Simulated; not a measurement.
# Li2Ni2V2O8, PBE +U: a self-consistent calculation at fixed positions

Program: an electronic-structure code (development build), plane waves with its own PAW datasets. The cell is a known structure type with other elements put in, at an estimated volume. It was generated, and needn't be a real material.

## Input

Lengths are in Å, energies in eV and positions fractional. Keys for the starting density, mixing and convergence are left out.

```yaml
crystal:
  lattice:
    - [2.87258342, 4.35661908, 0.0]
    - [2.87258342, -4.35661908, 0.0]
    - [0.0, 0.0, -6.34211012]
  atoms:
    - { symbol: Li, position: [0.6637, 0.3363, 0.75] }
    - { symbol: Li, position: [0.3363, 0.6637, 0.25] }
    - { symbol: Ni, position: [0.0, 0.0, 0.0], spin: 2.0 }
    - { symbol: Ni, position: [0.0, 0.0, 0.5], spin: -2.0 }
    - { symbol: V, position: [0.35663, 0.64337, 0.75], spin: 2.0 }
    - { symbol: V, position: [0.64337, 0.35663, 0.25], spin: -2.0 }
    - { symbol: O, position: [0.72025, 0.76075, 0.75] }
    - { symbol: O, position: [0.27975, 0.23925, 0.25] }
    - { symbol: O, position: [0.76075, 0.72025, 0.25] }
    - { symbol: O, position: [0.23925, 0.27975, 0.75] }
    - { symbol: O, position: [0.246, 0.754, 0.96772] }
    - { symbol: O, position: [0.754, 0.246, 0.46772] }
    - { symbol: O, position: [0.754, 0.246, 0.03228] }
    - { symbol: O, position: [0.246, 0.754, 0.53228] }
kpoints:
  mp_grid: { grid: [4, 4, 3], shift: [0.0, 0.0, 0.5] }
magnetization:
  spin_polarized: true
scf:
  occupations: { method: fermi_dirac }
hamiltonian:
  pseudopotentials: { kind: paw }
  xc: pbe
  hubbard:
    projectors: all-electron-ortho-atomic
    sites:
      - { species: Ni, l: d, u_eff: 1.13 }
      - { species: V, l: d, u_eff: 5.37 }
basis:
  ecutwfc: 420
```

## Result

- Free energy: -22447.2187 eV per cell, -1603.3728 eV per atom (its zero depends on the PAW datasets)
- Energy extrapolated to zero smearing: -22447.2186 eV per cell
- Valence electrons: 116
- k-points at the start of the run: 17
- Spin: collinear
- Total spin moment of the cell: about 0.0 μB

Electrons near each atom are the smooth valence density's integral over a sphere (radii in Å: Li 1.40, Ni 1.38, V 1.40, O 0.95). The spheres may overlap, only waves up to 11 Å⁻¹ are summed, and the values aren't ionic charges. The spin moments are the program's own, from other spheres that don't overlap.

| Atom | Electrons | Spin moment, μB |
|---|---|---|
| Li 1 | 3.31 | 0.00 |
| Li 2 | 3.31 | 0.00 |
| Ni 3 | 17.12 | 1.62 |
| Ni 4 | 17.12 | -1.62 |
| V 5 | 14.70 | 0.00 |
| V 6 | 14.70 | 0.00 |
| O 7 | 5.71 | 0.00 |
| O 8 | 5.71 | 0.00 |
| O 9 | 5.71 | 0.00 |
| O 10 | 5.71 | 0.00 |
| O 11 | 5.74 | 0.04 |
| O 12 | 5.74 | -0.04 |
| O 13 | 5.74 | 0.04 |
| O 14 | 5.74 | -0.04 |

Long-wave Fourier components of the smooth valence density, as its integral over the cell times exp(-iG·r), in electrons:

| h k l | d, Å | Re | Im |
|---|---|---|---|
| 0 1 0 | 4.796 | 15.4 | 0.00 |
| 1 0 0 | 4.796 | 15.4 | 0.00 |
| 1 -1 0 | 4.357 | 23.3 | 0.00 |
| 0 1 1 | 3.826 | -15.4 | 0.00 |
| 0 1 -1 | 3.826 | 15.4 | 0.00 |
| 1 0 1 | 3.826 | 15.4 | 0.00 |
| 1 0 -1 | 3.826 | -15.4 | 0.00 |
| 1 -1 1 | 3.591 | -18.8 | 0.00 |
| 1 -1 -1 | 3.591 | 18.8 | 0.00 |
| 0 0 2 | 3.171 | 5.43 | 0.00 |
| 1 1 0 | 2.873 | 45.7 | 0.00 |
| 0 1 2 | 2.645 | 37.6 | 0.00 |
| 0 1 -2 | 2.645 | 37.6 | 0.00 |
| 1 0 2 | 2.645 | 37.6 | 0.00 |

This state isn't known to be the ground state.
